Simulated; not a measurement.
# Sm2Ni4Si4, PBE +U: a self-consistent calculation at fixed positions

Program: an electronic-structure code (development build), plane waves with its own PAW datasets. The cell matches entry 1537817 of the Crystallography Open Database, at 1.025 times its volume per atom.

## Input

Lengths are in Å, energies in eV and positions fractional. Keys for the starting density, mixing and convergence are left out.

```yaml
crystal:
  lattice:
    - [0.0, 0.0, 9.65693132]
    - [4.03035966, 0.0, 0.0]
    - [0.0, 4.03035966, 0.0]
  atoms:
    - { symbol: Sm, position: [0.0, 0.0, 0.0], spin: 5.0 }
    - { symbol: Sm, position: [0.5, 0.5, 0.5], spin: -5.0 }
    - { symbol: Ni, position: [0.25, 0.0, 0.5], spin: 2.0 }
    - { symbol: Ni, position: [0.75, 0.5, 0.0], spin: -2.0 }
    - { symbol: Ni, position: [0.25, 0.5, 0.0], spin: 2.0 }
    - { symbol: Ni, position: [0.75, 0.0, 0.5], spin: -2.0 }
    - { symbol: Si, position: [0.368, 0.0, 0.0] }
    - { symbol: Si, position: [0.868, 0.5, 0.5] }
    - { symbol: Si, position: [0.132, 0.5, 0.5] }
    - { symbol: Si, position: [0.632, 0.0, 0.0] }
kpoints:
  mp_grid: { grid: [2, 5, 5], shift: [0.5, 0.0, 0.0] }
magnetization:
  spin_polarized: true
scf:
  occupations: { method: fermi_dirac }
hamiltonian:
  pseudopotentials: { kind: paw }
  xc: pbe
  hubbard:
    projectors: all-electron-ortho-atomic
    sites:
      - { species: Ni, l: d, u_eff: 6.15 }
      - { species: Sm, l: f, u_eff: 2.15 }
basis:
  ecutwfc: 420
```

## Result

- Free energy: -42386.1738 eV per cell, -4238.6174 eV per atom (its zero depends on the PAW datasets)
- Energy extrapolated to zero smearing: -42386.0299 eV per cell
- Valence electrons: 120
- k-points at the start of the run: 25 (the crystal's symmetry wasn't imposed)
- Spin: collinear
- Total spin moment of the cell: about 0.0 μB

Electrons near each atom are the smooth valence density's integral over a sphere (radii in Å: Sm 1.40, Ni 1.38, Si 1.40). The spheres may overlap, only waves up to 11 Å⁻¹ are summed, and the values aren't ionic charges. The spin moments are the program's own, from other spheres that don't overlap.

| Atom | Electrons | Spin moment, μB |
|---|---|---|
| Sm 1 | 13.75 | 5.45 |
| Sm 2 | 13.75 | -5.45 |
| Ni 3 | 18.00 | 0.00 |
| Ni 4 | 18.00 | 0.00 |
| Ni 5 | 18.00 | 0.00 |
| Ni 6 | 18.00 | 0.00 |
| Si 7 | 3.60 | 0.00 |
| Si 8 | 3.60 | 0.00 |
| Si 9 | 3.60 | 0.00 |
| Si 10 | 3.60 | 0.00 |

Long-wave Fourier components of the smooth valence density, as its integral over the cell times exp(-iG·r), in electrons:

| h k l | d, Å | Re | Im |
|---|---|---|---|
| 2 0 0 | 4.829 | -40.8 | 0.00 |
| 1 0 1 | 3.719 | 16.1 | 0.00 |
| 1 0 -1 | 3.719 | 16.1 | 0.00 |
| 1 1 0 | 3.719 | 16.1 | 0.00 |
| 1 -1 0 | 3.719 | 16.1 | 0.00 |
| 0 1 1 | 2.850 | -33.5 | 0.00 |
| 0 1 -1 | 2.850 | -33.5 | 0.00 |
| 3 0 1 | 2.515 | 16.0 | 0.00 |
| 3 0 -1 | 2.515 | 16.0 | 0.00 |
| 3 1 0 | 2.515 | 16.1 | 0.00 |
| 3 -1 0 | 2.515 | 16.1 | 0.00 |
| 2 1 1 | 2.454 | 62.7 | 0.00 |
| 2 1 -1 | 2.454 | 62.7 | 0.00 |
| 2 -1 1 | 2.454 | 62.7 | 0.00 |

This state isn't known to be the ground state. An open f shell has many self-consistent states, and a run often ends in a higher one.
